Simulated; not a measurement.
# Li2MnO2, ωPBEh: a self-consistent calculation at fixed positions

Program: an electronic-structure code (development build), plane waves with its own PAW datasets. The cell matches entry 1513959 of the Crystallography Open Database, at 1.002 times its volume per atom.

## Input

Lengths are in Å, energies in eV and positions fractional. Keys for the starting density, mixing and convergence are left out.

```yaml
crystal:
  lattice:
    - [3.19719317, 0.0, 0.0]
    - [-1.59859659, 2.76884934, 0.0]
    - [0.0, 0.0, 5.30664019]
  atoms:
    - { symbol: Li, position: [0.6667, 0.3333, 0.391] }
    - { symbol: Li, position: [0.3333, 0.6667, 0.609] }
    - { symbol: Mn, position: [0.0, 0.0, 0.0], spin: 4.5 }
    - { symbol: O, position: [0.3333, 0.6667, 0.249] }
    - { symbol: O, position: [0.6667, 0.3333, 0.751] }
kpoints:
  mp_grid: { grid: [4, 4, 2], shift: [0, 0, 0] }
magnetization:
  spin_polarized: true
scf:
  occupations: { method: methfessel_paxton, width: 0.2694 }
hamiltonian:
  pseudopotentials: { kind: paw }
  xc: wpbeh
basis:
  ecutwfc: 420
```

## Result

The hybrid ran on the mesh above. Its free energy and density were then corrected to a 6×6×4 mesh, by adding the change that a PBE run showed between the two meshes.

- Free energy: -5447.6674 eV per cell, -1089.5335 eV per atom (its zero depends on the PAW datasets)
- Valence electrons: 33
- k-points at the start of the run: 14
- Spin: collinear
- Total spin moment of the cell: about 5.0 μB

Electrons near each atom are the smooth valence density's integral over a sphere (radii in Å: Li 1.40, Mn 1.40, O 0.95). The spheres may overlap, only waves up to 11 Å⁻¹ are summed, and the values aren't ionic charges. The spin moments are the program's own, from other spheres that don't overlap.

| Atom | Electrons | Spin moment, μB |
|---|---|---|
| Li 1 | 3.90 | 0.00 |
| Li 2 | 3.90 | 0.00 |
| Mn 3 | 14.03 | 4.33 |
| O 4 | 5.72 | 0.11 |
| O 5 | 5.72 | 0.11 |

Long-wave Fourier components of the smooth valence density, as its integral over the cell times exp(-iG·r), in electrons:

| h k l | d, Å | Re | Im |
|---|---|---|---|
| 0 0 1 | 5.307 | 9.25 | 0.00 |
| 1 -1 0 | 2.769 | 3.69 | 0.00 |
| 0 1 0 | 2.769 | 3.70 | 0.00 |
| 1 0 0 | 2.769 | 3.70 | 0.00 |
| 0 0 2 | 2.653 | 1.88 | 0.00 |
| 1 -1 1 | 2.455 | 15.3 | 0.00 |
| 1 -1 -1 | 2.455 | 5.52 | 0.00 |
| 0 1 1 | 2.455 | 15.3 | 0.00 |
| 0 1 -1 | 2.455 | 5.52 | 0.00 |
| 1 0 1 | 2.455 | 5.52 | 0.00 |
| 1 0 -1 | 2.455 | 15.3 | 0.00 |
| 1 -1 2 | 1.916 | 12.4 | 0.00 |
| 1 -1 -2 | 1.916 | 7.29 | 0.00 |
| 0 1 2 | 1.916 | 12.4 | 0.00 |

This state isn't known to be the ground state.
